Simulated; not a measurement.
# YBa2Cu4O8, a composed functional: a self-consistent calculation at fixed positions

Program: an electronic-structure code (development build), plane waves with its own PAW datasets. The cell matches entry 1000031 of the Crystallography Open Database, at 1.000 times its volume per atom.

## Input

Lengths are in Å, energies in eV and positions fractional. Keys for the starting density, mixing and convergence are left out.

```yaml
crystal:
  lattice:
    - [-3.84008585, 0.0, 0.0]
    - [0.0, -1.93534247, 13.61504528]
    - [0.0, 1.93534247, 13.61504528]
  atoms:
    - { symbol: "Y", position: [0.5, 0.5, 0.5] }
    - { symbol: Ba, position: [0.5, 0.63502, 0.63502] }
    - { symbol: Ba, position: [0.5, 0.36498, 0.36498] }
    - { symbol: Cu, position: [0.0, 0.21296, 0.21296] }
    - { symbol: Cu, position: [0.0, 0.78704, 0.78704] }
    - { symbol: Cu, position: [0.0, 0.06138, 0.06138] }
    - { symbol: Cu, position: [0.0, 0.93862, 0.93862] }
    - { symbol: O, position: [0.0, 0.14562, 0.14562] }
    - { symbol: O, position: [0.0, 0.85438, 0.85438] }
    - { symbol: O, position: [0.5, 0.05253, 0.05253] }
    - { symbol: O, position: [0.5, 0.94747, 0.94747] }
    - { symbol: O, position: [0.0, 0.55214, 0.55214] }
    - { symbol: O, position: [0.0, 0.44786, 0.44786] }
    - { symbol: O, position: [0.0, 0.71822, 0.71822] }
    - { symbol: O, position: [0.0, 0.28178, 0.28178] }
kpoints:
  mp_grid: { grid: [5, 5, 5], shift: [0.5, 0.5, 0.5] }
magnetization:
  spin_polarized: false
scf:
  occupations: { method: methfessel_paxton, width: 0.0138 }
  lower_state_search: "off"
hamiltonian:
  pseudopotentials: { kind: paw }
  xc: { exchange: b88, correlation: lyp }
basis:
  ecutwfc: 420
```

## Result

- Free energy: -46895.8989 eV per cell, -3126.3933 eV per atom (its zero depends on the PAW datasets)
- Energy extrapolated to zero smearing: -46895.8988 eV per cell
- Valence electrons: 155
- k-points at the start of the run: 27
- Spin: not polarised

Electrons near each atom are the smooth valence density's integral over a sphere (radii in Å: Y 1.40, Ba 1.40, Cu 1.40, O 0.95). The spheres may overlap, only waves up to 11 Å⁻¹ are summed, and the values aren't ionic charges.

| Atom | Electrons |
|---|---|
| Y 1 | 8.93 |
| Ba 2 | 7.38 |
| Ba 3 | 7.38 |
| Cu 4 | 19.39 |
| Cu 5 | 19.39 |
| Cu 6 | 19.17 |
| Cu 7 | 19.17 |
| O 8 | 5.67 |
| O 9 | 5.67 |
| O 10 | 5.71 |
| O 11 | 5.71 |
| O 12 | 5.71 |
| O 13 | 5.71 |
| O 14 | 5.66 |
| O 15 | 5.66 |

Long-wave Fourier components of the smooth valence density, as its integral over the cell times exp(-iG·r), in electrons:

| h k l | d, Å | Re | Im |
|---|---|---|---|
| 0 1 1 | 13.615 | 6.35 | 0.00 |
| 0 2 2 | 6.808 | 20.0 | 0.00 |
| 0 3 3 | 4.538 | -21.0 | 0.00 |
| 1 0 0 | 3.840 | 67.0 | 0.00 |
| 0 0 1 | 3.832 | 27.6 | 0.00 |
| 0 1 0 | 3.832 | 27.6 | 0.00 |
| 1 1 1 | 3.696 | -22.5 | 0.00 |
| 1 -1 -1 | 3.696 | -22.5 | 0.00 |
| 0 1 2 | 3.561 | -9.85 | 0.00 |
| 0 2 1 | 3.561 | -9.85 | 0.00 |
| 0 4 4 | 3.404 | -37.7 | 0.00 |
| 1 2 2 | 3.345 | 19.2 | 0.00 |
| 1 -2 -2 | 3.345 | 19.2 | 0.00 |
| 0 2 3 | 3.155 | 5.36 | 0.00 |

This state isn't known to be the ground state.
